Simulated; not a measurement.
# Sc4Au4, r2SCAN: a self-consistent calculation at fixed positions

Program: an electronic-structure code (development build), plane waves with its own PAW datasets. The cell is strained, with displaced atoms. It was generated, and needn't be a real material.

## Input

Lengths are in Å, energies in eV and positions fractional. Keys for the starting density, mixing and convergence are left out.

```yaml
crystal:
  lattice:
    - [6.884117, 0.028583, -0.004691]
    - [0.028583, 6.802682, 0.046601]
    - [-0.002346, 0.0233, 3.44741]
  atoms:
    - { symbol: Sc, position: [0.275753, 0.230285, 0.510579] }
    - { symbol: Sc, position: [0.225767, 0.743961, 0.457137] }
    - { symbol: Sc, position: [0.756008, 0.300845, 0.577808] }
    - { symbol: Sc, position: [0.720039, 0.736566, 0.513043] }
    - { symbol: Au, position: [0.012763, 0.997412, 0.993034] }
    - { symbol: Au, position: [0.027002, 0.517624, 0.076135] }
    - { symbol: Au, position: [0.456827, 0.982966, 0.101405] }
    - { symbol: Au, position: [0.530618, 0.543621, 0.002349] }
kpoints:
  mp_grid: { grid: [3, 3, 5], shift: [0.5, 0.0, 0.0] }
magnetization:
  spin_polarized: false
scf:
  occupations: { method: fermi_dirac }
  lower_state_search: "off"
hamiltonian:
  pseudopotentials: { kind: paw }
  xc: r2scan
basis:
  ecutwfc: 500
```

## Result

- Free energy: -61221.5590 eV per cell, -7652.6949 eV per atom (its zero depends on the PAW datasets)
- Energy extrapolated to zero smearing: -61221.4744 eV per cell
- Valence electrons: 120
- k-points at the start of the run: 23
- Spin: not polarised

Electrons near each atom are the smooth valence density's integral over a sphere (radii in Å: Sc 1.40, Au 1.40). The spheres may overlap, only waves up to 11 Å⁻¹ are summed, and the values aren't ionic charges.

| Atom | Electrons |
|---|---|
| Sc 1 | 9.48 |
| Sc 2 | 9.71 |
| Sc 3 | 9.40 |
| Sc 4 | 9.65 |
| Au 5 | 17.89 |
| Au 6 | 18.00 |
| Au 7 | 18.03 |
| Au 8 | 18.09 |

Long-wave Fourier components of the smooth valence density, as its integral over the cell times exp(-iG·r), in electrons:

| h k l | d, Å | Re | Im |
|---|---|---|---|
| 1 0 0 | 6.884 | -0.88 | -5.57 |
| 0 1 0 | 6.802 | -2.32 | 9.23 |
| 1 1 0 | 4.859 | -0.37 | -12.9 |
| 1 -1 0 | 4.818 | 0.12 | -6.75 |
| 0 0 1 | 3.447 | 21.5 | -11.1 |
| 2 0 0 | 3.442 | 21.9 | -6.63 |
| 0 2 0 | 3.401 | 23.5 | -5.77 |
| 0 1 1 | 3.092 | 7.07 | 2.95 |
| 1 0 -1 | 3.084 | 10.1 | -4.35 |
| 2 1 0 | 3.082 | 9.91 | 18.6 |
| 1 0 1 | 3.080 | -5.10 | -0.70 |
| 2 -1 0 | 3.061 | -5.65 | 7.50 |
| 1 2 0 | 3.059 | -0.09 | -0.94 |
| 0 1 -1 | 3.058 | -4.63 | 6.51 |

This state isn't known to be the ground state.
